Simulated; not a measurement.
# Cs4Cl4, a composed functional: a self-consistent calculation at fixed positions

Program: an electronic-structure code (development build), plane waves with its own PAW datasets. The cell is a slab in vacuum. It was generated, and needn't be a real material.

## Input

Lengths are in Å, energies in eV and positions fractional. Keys for the starting density, mixing and convergence are left out.

```yaml
crystal:
  lattice:
    - [4.29645, 0.0, 0.0]
    - [-0.03151, 4.045946, 0.0]
    - [0.0, 0.0, 22.782602]
  atoms:
    - { symbol: Cs, position: [0.922872, 0.016214, 0.126881] }
    - { symbol: Cs, position: [0.017189, 0.059069, 0.305214] }
    - { symbol: Cs, position: [0.051968, 0.151131, 0.469835] }
    - { symbol: Cs, position: [0.088985, 0.021252, 0.671178] }
    - { symbol: Cl, position: [0.458945, 0.537139, 0.035529] }
    - { symbol: Cl, position: [0.495676, 0.518268, 0.215523] }
    - { symbol: Cl, position: [0.537406, 0.680279, 0.40155] }
    - { symbol: Cl, position: [0.613061, 0.55688, 0.576135] }
kpoints:
  mp_grid: { grid: [4, 5, 1], shift: [0.0, 0.0, 0.0] }
magnetization:
  spin_polarized: false
scf:
  occupations: { method: fermi_dirac, width: 0.0527 }
  lower_state_search: "off"
hamiltonian:
  pseudopotentials: { kind: paw }
  xc: { exchange: { pbe: 0.16, rpbe: 0.84 }, correlation: pbe }
basis:
  ecutwfc: 420
```

## Result

- Free energy: -27058.7576 eV per cell, -3382.3447 eV per atom (its zero depends on the PAW datasets)
- Energy extrapolated to zero smearing: -27058.7385 eV per cell
- Valence electrons: 64
- k-points at the start of the run: 11
- Spin: not polarised

Electrons near each atom are the smooth valence density's integral over a sphere (radii in Å: Cs 1.40, Cl 1.28). The spheres may overlap, only waves up to 11 Å⁻¹ are summed, and the values aren't ionic charges.

| Atom | Electrons |
|---|---|
| Cs 1 | 6.71 |
| Cs 2 | 6.71 |
| Cs 3 | 6.72 |
| Cs 4 | 6.68 |
| Cl 5 | 6.11 |
| Cl 6 | 6.23 |
| Cl 7 | 6.26 |
| Cl 8 | 6.21 |

Long-wave Fourier components of the smooth valence density, as its integral over the cell times exp(-iG·r), in electrons:

| h k l | d, Å | Re | Im |
|---|---|---|---|
| 0 0 1 | 22.783 | -13.0 | -17.7 |
| 0 0 2 | 11.391 | 3.02 | -11.6 |
| 0 0 3 | 7.594 | 4.20 | -4.28 |
| 0 0 4 | 5.696 | -2.22 | 2.28 |
| 0 0 5 | 4.556 | 1.22 | -7.62 |
| 1 0 0 | 4.296 | -0.67 | 0.70 |
| 1 0 1 | 4.222 | -1.71 | 1.55 |
| 1 0 -1 | 4.222 | -5.44 | -2.86 |
| 0 1 0 | 4.046 | 0.05 | 1.26 |
| 1 0 2 | 4.020 | -3.23 | 1.33 |
| 1 0 -2 | 4.020 | -7.17 | 1.70 |
| 0 1 1 | 3.984 | -2.50 | 1.36 |
| 0 1 -1 | 3.984 | -3.47 | -0.68 |
| 0 1 2 | 3.813 | -6.89 | 2.31 |

This state isn't known to be the ground state.
